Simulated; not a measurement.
# N4S4Sr2C4, r2SCAN: a self-consistent calculation at fixed positions

Program: an electronic-structure code (development build), plane waves with its own PAW datasets. The cell is strained, with displaced atoms. It was generated, and needn't be a real material.

## Input

Lengths are in Å, energies in eV and positions fractional. Keys for the starting density, mixing and convergence are left out.

```yaml
crystal:
  lattice:
    - [4.920145, 3.305143, -0.014879]
    - [4.910508, -3.290816, -0.00982]
    - [0.2046, 0.006522, -8.115241]
  atoms:
    - { symbol: "N", position: [0.71508, 0.159183, 0.448456] }
    - { symbol: "N", position: [0.83455, 0.28396, 0.044229] }
    - { symbol: "N", position: [0.264084, 0.834403, 0.54894] }
    - { symbol: "N", position: [0.148741, 0.738522, 0.940797] }
    - { symbol: S, position: [0.24993, 0.350409, 0.327677] }
    - { symbol: S, position: [0.660974, 0.746818, 0.175779] }
    - { symbol: S, position: [0.765026, 0.640085, 0.67533] }
    - { symbol: S, position: [0.346027, 0.245084, 0.82255] }
    - { symbol: Sr, position: [0.106343, 0.88882, 0.254433] }
    - { symbol: Sr, position: [0.909043, 0.088701, 0.759612] }
    - { symbol: C, position: [0.511031, 0.235576, 0.398092] }
    - { symbol: C, position: [0.752297, 0.479559, 0.098332] }
    - { symbol: C, position: [0.490631, 0.757017, 0.608356] }
    - { symbol: C, position: [0.238776, 0.519482, 0.893067] }
kpoints:
  mp_grid: { grid: [4, 4, 3], shift: [0.5, 0.5, 0.0] }
magnetization:
  spin_polarized: false
scf:
  occupations: { method: cold, width: 0.0103 }
  lower_state_search: "off"
hamiltonian:
  pseudopotentials: { kind: paw }
  xc: r2scan
basis:
  ecutwfc: 500
```

## Result

- Free energy: -13285.7886 eV per cell, -948.9849 eV per atom (its zero depends on the PAW datasets)
- Energy extrapolated to zero smearing: -13285.7886 eV per cell
- Valence electrons: 80
- k-points at the start of the run: 24
- Spin: not polarised

Electrons near each atom are the smooth valence density's integral over a sphere (radii in Å: N 1.02, S 1.32, Sr 1.40, C 1.06). The spheres may overlap, only waves up to 11 Å⁻¹ are summed, and the values aren't ionic charges.

| Atom | Electrons |
|---|---|
| N 1 | 5.29 |
| N 2 | 5.39 |
| N 3 | 5.00 |
| N 4 | 5.17 |
| S 5 | 5.86 |
| S 6 | 5.76 |
| S 7 | 5.70 |
| S 8 | 5.71 |
| Sr 9 | 7.98 |
| Sr 10 | 8.02 |
| C 11 | 4.89 |
| C 12 | 4.93 |
| C 13 | 4.30 |
| C 14 | 4.53 |

Long-wave Fourier components of the smooth valence density, as the integral over the cell of the density times exp(-iG·r), in electrons:

| h k l | d, Å | Re | Im |
|---|---|---|---|
| 0 0 1 | 8.115 | 0.12 | 0.66 |
| 1 0 0 | 5.484 | 4.72 | -0.27 |
| 0 1 0 | 5.469 | 3.71 | 0.84 |
| 1 1 0 | 4.913 | 13.2 | 0.89 |
| 1 0 1 | 4.579 | 8.40 | 2.18 |
| 0 1 1 | 4.565 | -7.47 | 0.18 |
| 1 0 -1 | 4.509 | 8.69 | -0.09 |
| 0 1 -1 | 4.506 | -8.19 | -0.67 |
| 1 1 1 | 4.256 | 0.76 | -0.70 |
| 1 1 -1 | 4.152 | 0.22 | -1.31 |
| 0 0 2 | 4.057 | -4.93 | 1.91 |
| 1 -1 0 | 3.298 | -1.68 | -2.11 |
| 1 0 2 | 3.288 | 7.21 | 1.86 |
| 0 1 2 | 3.281 | 7.13 | 0.27 |

This state isn't known to be the ground state.
